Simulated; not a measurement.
# CBH, r2SCAN: a self-consistent calculation at fixed positions

Program: an electronic-structure code (development build), plane waves with its own PAW datasets. The system is an isolated atom, molecule or cluster in a periodic box.

## Input

Lengths are in Å, energies in eV and positions fractional. Keys for the starting density, mixing and convergence are left out.

```yaml
crystal:
  lattice:
    - [10.528724, 0.0, 0.0]
    - [0.0, 12.159198, 0.0]
    - [0.0, 0.0, 11.897186]
  atoms:
    - { symbol: C, position: [0.508328007, 0.498208984, 0.506867319] }
    - { symbol: B, position: [0.490832063, 0.574985505, 0.434374598] }
    - { symbol: H, position: [0.509167937, 0.425014495, 0.565625402] }
kpoints:
  mp_grid: { grid: [1, 1, 1], shift: [0.0, 0.0, 0.0] }
magnetization:
  spin_polarized: false
scf:
  occupations: { method: gaussian, width: 0.0292 }
  lower_state_search: "off"
hamiltonian:
  pseudopotentials: { kind: paw }
  xc: r2scan
basis:
  ecutwfc: 500
```

## Result

- Free energy: -415.6561 eV per cell, -138.5520 eV per atom (its zero depends on the PAW datasets)
- Energy extrapolated to zero smearing: -415.6409 eV per cell
- Valence electrons: 8
- k-points at the start of the run: 1
- Spin: not polarised

Electrons near each atom are the smooth valence density's integral over a sphere (radii in Å: C 1.06, B 1.15, H 0.66). The spheres may overlap, only waves up to 11 Å⁻¹ are summed, and the values aren't ionic charges.

| Atom | Electrons |
|---|---|
| C 1 | 4.09 |
| B 2 | 3.05 |
| H 3 | 0.78 |

Long-wave Fourier components of the smooth valence density, as its integral over the cell times exp(-iG·r), in electrons:

| h k l | d, Å | Re | Im |
|---|---|---|---|
| 0 1 0 | 12.159 | -7.32 | 0.78 |
| 0 0 1 | 11.897 | -7.35 | -0.58 |
| 1 0 0 | 10.529 | -7.51 | 0.04 |
| 0 1 1 | 8.504 | 7.28 | -0.18 |
| 0 1 -1 | 8.504 | 6.22 | -1.14 |
| 1 1 0 | 7.959 | 7.01 | -0.76 |
| 1 -1 0 | 7.959 | 6.76 | 0.63 |
| 1 0 1 | 7.885 | 6.80 | 0.45 |
| 1 0 -1 | 7.885 | 7.02 | -0.58 |
| 1 1 1 | 6.615 | -6.87 | 0.21 |
| 1 1 -1 | 6.615 | -6.06 | 1.14 |
| 1 -1 1 | 6.615 | -5.66 | -0.90 |
| 1 -1 -1 | 6.615 | -6.83 | -0.12 |
| 0 2 0 | 6.080 | 5.64 | -1.14 |

This state isn't known to be the ground state.
